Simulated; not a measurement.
# Al2As2Ba, PBE: a self-consistent calculation at fixed positions

Program: an electronic-structure code (development build), plane waves with its own PAW datasets. The cell is a known structure type with other elements put in, at an estimated volume. It was generated, and needn't be a real material.

## Input

Lengths are in Å, energies in eV and positions fractional. Keys for the starting density, mixing and convergence are left out.

```yaml
crystal:
  lattice:
    - [2.257617, 3.910306, 0.0]
    - [-2.257617, 3.910306, 0.0]
    - [0.0, 0.0, 7.667379]
  atoms:
    - { symbol: Al, position: [0.3333, 0.3334, 0.6247] }
    - { symbol: Al, position: [0.6667, 0.6666, 0.3753] }
    - { symbol: As, position: [0.3333, 0.3334, 0.268] }
    - { symbol: As, position: [0.6667, 0.6666, 0.732] }
    - { symbol: Ba, position: [0.0, 0.0, 0.0] }
kpoints:
  mp_grid: { grid: [5, 5, 3], shift: [0.0, 0.0, 0.5] }
magnetization:
  spin_polarized: false
scf:
  occupations: { method: fermi_dirac, width: 0.0221 }
  lower_state_search: "off"
hamiltonian:
  pseudopotentials: { kind: paw }
  xc: pbe
basis:
  ecutwfc: 420
```

## Result

- Free energy: -16739.0307 eV per cell, -3347.8061 eV per atom (its zero depends on the PAW datasets)
- Energy extrapolated to zero smearing: -16739.0259 eV per cell
- Valence electrons: 46
- k-points at the start of the run: 24
- Spin: not polarised

Electrons near each atom are the smooth valence density's integral over a sphere (radii in Å: Al 1.40, As 1.40, Ba 1.40). The spheres may overlap, only waves up to 11 Å⁻¹ are summed, and the values aren't ionic charges.

| Atom | Electrons |
|---|---|
| Al 1 | 1.85 |
| Al 2 | 1.85 |
| As 3 | 14.03 |
| As 4 | 14.03 |
| Ba 5 | 7.40 |

Long-wave Fourier components of the smooth valence density, as its integral over the cell times exp(-iG·r), in electrons:

| h k l | d, Å | Re | Im |
|---|---|---|---|
| 0 0 1 | 7.667 | 1.76 | 0.00 |
| 0 1 0 | 3.910 | -7.69 | 0.00 |
| 1 0 0 | 3.910 | -7.68 | 0.00 |
| 1 1 0 | 3.910 | -7.68 | 0.00 |
| 0 0 2 | 3.834 | -17.7 | 0.00 |
| 0 1 1 | 3.483 | -11.9 | 0.00 |
| 0 1 -1 | 3.483 | 24.1 | 0.00 |
| 1 1 1 | 3.483 | 24.1 | 0.00 |
| 1 1 -1 | 3.483 | -11.9 | 0.00 |
| 1 0 1 | 3.483 | -11.9 | 0.00 |
| 1 0 -1 | 3.483 | 24.1 | 0.00 |
| 0 1 2 | 2.737 | 15.2 | 0.00 |
| 0 1 -2 | 2.737 | 8.83 | 0.00 |
| 1 0 2 | 2.737 | 15.2 | 0.00 |

This state isn't known to be the ground state.
